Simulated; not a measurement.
# OZr, PBE: a self-consistent calculation at fixed positions

Program: an electronic-structure code (development build), plane waves with its own PAW datasets. The cell is a known structure type with other elements put in, at an estimated volume. It was generated, and needn't be a real material.

## Input

Lengths are in Å, energies in eV and positions fractional. Keys for the starting density, mixing and convergence are left out.

```yaml
crystal:
  lattice:
    - [0.0, 2.390562, 2.390562]
    - [2.390562, 0.0, 2.390562]
    - [2.390562, 2.390562, 0.0]
  atoms:
    - { symbol: O, position: [0.0, 0.0, 0.0] }
    - { symbol: Zr, position: [0.5, 0.5, 0.5] }
kpoints:
  mp_grid: { grid: [6, 6, 6], shift: [0.0, 0.0, 0.0] }
magnetization:
  spin_polarized: false
scf:
  occupations: { method: fermi_dirac }
  lower_state_search: "off"
hamiltonian:
  pseudopotentials: { kind: paw }
  xc: pbe
basis:
  ecutwfc: 420
```

## Result

- Free energy: -4753.0972 eV per cell, -2376.5486 eV per atom (its zero depends on the PAW datasets)
- Energy extrapolated to zero smearing: -4753.0624 eV per cell
- Valence electrons: 18
- k-points at the start of the run: 16
- Spin: not polarised

Electrons near each atom are the smooth valence density's integral over a sphere (radii in Å: O 0.95, Zr 1.40). The spheres may overlap, only waves up to 11 Å⁻¹ are summed, and the values aren't ionic charges.

| Atom | Electrons |
|---|---|
| O 1 | 5.65 |
| Zr 2 | 10.06 |

Long-wave Fourier components of the smooth valence density, as its integral over the cell times exp(-iG·r), in electrons:

| h k l | d, Å | Re | Im |
|---|---|---|---|
| 0 0 1 | 2.760 | -1.17 | 0.00 |
| 0 1 0 | 2.760 | -1.17 | 0.00 |
| 1 0 0 | 2.760 | -1.17 | 0.00 |
| 1 1 1 | 2.760 | -1.17 | 0.00 |
| 0 1 1 | 2.391 | 8.03 | 0.00 |
| 1 0 1 | 2.391 | 8.03 | 0.00 |
| 1 1 0 | 2.391 | 8.03 | 0.00 |
| 0 1 -1 | 1.690 | 4.41 | 0.00 |
| 1 0 -1 | 1.690 | 4.41 | 0.00 |
| 1 1 2 | 1.690 | 4.41 | 0.00 |
| 1 2 1 | 1.690 | 4.41 | 0.00 |
| 1 -1 0 | 1.690 | 4.41 | 0.00 |
| 2 1 1 | 1.690 | 4.41 | 0.00 |
| 0 1 2 | 1.442 | 0.43 | 0.00 |

This state isn't known to be the ground state.
